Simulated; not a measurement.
# I6Ru2Pt, a composed functional +U: a self-consistent calculation at fixed positions

Program: an electronic-structure code (development build), plane waves with its own PAW datasets. The cell is a known structure type with other elements put in, then strained and with its atoms displaced. It was generated, and needn't be a real material.

## Input

Lengths are in Å, energies in eV and positions fractional. Keys for the starting density, mixing and convergence are left out.

```yaml
crystal:
  lattice:
    - [-0.070676, 5.283958, 5.311508]
    - [5.062567, 0.037306, 5.203526]
    - [5.021786, 5.135195, 0.078087]
  atoms:
    - { symbol: I, position: [0.23866, 0.237037, 0.753407] }
    - { symbol: I, position: [0.752563, 0.777064, 0.246674] }
    - { symbol: I, position: [0.779427, 0.220526, 0.230227] }
    - { symbol: I, position: [0.252538, 0.752688, 0.770313] }
    - { symbol: I, position: [0.231648, 0.7468, 0.263174] }
    - { symbol: I, position: [0.753124, 0.230459, 0.770675] }
    - { symbol: Ru, position: [0.228102, 0.258996, 0.249346] }
    - { symbol: Ru, position: [0.749999, 0.746829, 0.75541] }
    - { symbol: Pt, position: [0.992231, 0.017128, 0.015989] }
kpoints:
  mp_grid: { grid: [3, 3, 3], shift: [0.0, 0.5, 0.5] }
magnetization:
  spin_polarized: false
scf:
  occupations: { method: fermi_dirac }
  lower_state_search: "off"
hamiltonian:
  pseudopotentials: { kind: paw }
  xc:
    exchange: { pbe: { weight: 1.0, kappa: 1.247, mu: 0.2716 } }
    correlation: pbesol
  hubbard:
    projectors: all-electron-ortho-atomic
    sites: [{ species: Ru, l: d, u: 1.82, j: 0.98 }]
basis:
  ecutwfc: 420
```

## Result

- Free energy: -69954.4790 eV per cell, -7772.7199 eV per atom (its zero depends on the PAW datasets)
- Energy extrapolated to zero smearing: -69954.1707 eV per cell
- Valence electrons: 152
- k-points at the start of the run: 14
- Spin: not polarised

Electrons near each atom are the smooth valence density's integral over a sphere (radii in Å: I 1.40, Ru 1.40, Pt 1.40). The spheres may overlap, only waves up to 11 Å⁻¹ are summed, and the values aren't ionic charges.

| Atom | Electrons |
|---|---|
| I 1 | 15.21 |
| I 2 | 15.17 |
| I 3 | 15.64 |
| I 4 | 15.15 |
| I 5 | 15.15 |
| I 6 | 15.16 |
| Ru 7 | 14.49 |
| Ru 8 | 14.49 |
| Pt 9 | 17.97 |

Eigenvalues of the Hubbard occupation matrices (for one spin):

- Ru 7 4d: 0.53 0.61 0.78 0.90 0.91
- Ru 8 4d: 0.50 0.58 0.81 0.90 0.93

Long-wave Fourier components of the smooth valence density, as its integral over the cell times exp(-iG·r), in electrons:

| h k l | d, Å | Re | Im |
|---|---|---|---|
| 1 0 0 | 6.084 | 23.3 | 0.75 |
| 1 1 1 | 5.973 | 23.7 | -2.63 |
| 0 1 0 | 5.921 | 22.5 | -1.43 |
| 0 0 1 | 5.857 | 20.9 | -1.62 |
| 1 1 0 | 5.216 | 16.4 | 1.10 |
| 1 0 1 | 5.188 | 16.2 | -2.66 |
| 0 1 1 | 5.077 | 16.2 | -6.60 |
| 2 1 1 | 3.745 | 11.6 | -3.54 |
| 1 -1 0 | 3.668 | 11.8 | 10.4 |
| 1 0 -1 | 3.647 | 11.5 | 8.93 |
| 1 2 1 | 3.628 | 12.4 | -1.11 |
| 0 1 -1 | 3.614 | 11.9 | -1.29 |
| 1 1 2 | 3.590 | 11.5 | -0.54 |
| 2 1 0 | 3.178 | 8.15 | -0.26 |

This state isn't known to be the ground state.
